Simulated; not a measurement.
# Cl2B2N2H10, r2SCAN: a self-consistent calculation at fixed positions

Program: an electronic-structure code (development build), plane waves with its own PAW datasets. The cell is a slab in vacuum. It was generated, and needn't be a real material.

## Input

Lengths are in Å, energies in eV and positions fractional. Keys for the starting density, mixing and convergence are left out.

```yaml
crystal:
  lattice:
    - [8.017547, 0.0, 0.0]
    - [-0.062367, -5.944058, 0.0]
    - [0.0, 0.0, 18.80432697]
  atoms:
    - { symbol: Cl, position: [0.150035, 0.099865, 0.49943187] }
    - { symbol: Cl, position: [0.650688, 0.409211, 0.5009719] }
    - { symbol: B, position: [0.972975, 0.898861, 0.49866541] }
    - { symbol: B, position: [0.470663, 0.608965, 0.4994295] }
    - { symbol: "N", position: [0.047612, 0.647074, 0.49973135] }
    - { symbol: "N", position: [0.544454, 0.861542, 0.49961598] }
    - { symbol: H, position: [0.912095, 0.928729, 0.54797638] }
    - { symbol: H, position: [0.410156, 0.580483, 0.45202362] }
    - { symbol: H, position: [0.911956, 0.934124, 0.4532302] }
    - { symbol: H, position: [0.405982, 0.583144, 0.54710404] }
    - { symbol: H, position: [0.952077, 0.53373, 0.50181975] }
    - { symbol: H, position: [0.445829, 0.971779, 0.49897753] }
    - { symbol: H, position: [0.116736, 0.622285, 0.45645802] }
    - { symbol: H, position: [0.610584, 0.893151, 0.54126473] }
    - { symbol: H, position: [0.113836, 0.617205, 0.54171828] }
    - { symbol: H, position: [0.616148, 0.895314, 0.45891227] }
kpoints:
  mp_grid: { grid: [3, 3, 1], shift: [0.5, 0.0, 0.0] }
magnetization:
  spin_polarized: false
scf:
  occupations: { method: fermi_dirac }
  lower_state_search: "off"
hamiltonian:
  pseudopotentials: { kind: paw }
  xc: r2scan
efield:
  axis: 3
  dipole_correction: true
  amplitude: 0.093
basis:
  ecutwfc: 500
```

## Result

- Free energy: -3415.0188 eV per cell, -213.4387 eV per atom (its zero depends on the PAW datasets)
- Energy extrapolated to zero smearing: -3415.0188 eV per cell
- Valence electrons: 40
- k-points at the start of the run: 5
- Spin: not polarised

Electrons near each atom are the smooth valence density's integral over a sphere (radii in Å: Cl 1.28, B 1.15, N 1.02, H 0.66). The spheres may overlap, only waves up to 11 Å⁻¹ are summed, and the values aren't ionic charges.

| Atom | Electrons |
|---|---|
| Cl 1 | 6.36 |
| Cl 2 | 6.33 |
| B 3 | 4.02 |
| B 4 | 3.99 |
| N 5 | 5.67 |
| N 6 | 5.69 |
| H 7 | 0.93 |
| H 8 | 0.96 |
| H 9 | 0.98 |
| H 10 | 0.95 |
| H 11 | 0.95 |
| H 12 | 0.92 |
| H 13 | 0.99 |
| H 14 | 1.06 |
| H 15 | 1.05 |
| H 16 | 1.03 |

Long-wave Fourier components of the smooth valence density, as its integral over the cell times exp(-iG·r), in electrons:

| h k l | d, Å | Re | Im |
|---|---|---|---|
| 0 0 1 | 18.804 | -39.1 | -0.05 |
| 0 0 2 | 9.402 | 36.5 | 0.10 |
| 1 0 0 | 8.017 | 0.02 | -0.19 |
| 1 0 1 | 7.375 | -0.07 | 0.16 |
| 1 0 -1 | 7.375 | 0.04 | 0.21 |
| 0 0 3 | 6.268 | -32.6 | -0.13 |
| 1 0 2 | 6.101 | 0.11 | -0.12 |
| 1 0 -2 | 6.101 | -0.10 | -0.22 |
| 0 1 0 | 5.944 | 0.24 | 7.29 |
| 0 1 1 | 5.668 | -0.21 | -7.18 |
| 0 1 -1 | 5.668 | -0.26 | -7.06 |
| 0 1 2 | 5.024 | 0.17 | 6.75 |
| 0 1 -2 | 5.024 | 0.28 | 6.52 |
| 1 0 3 | 4.938 | -0.14 | 0.07 |

This state isn't known to be the ground state.
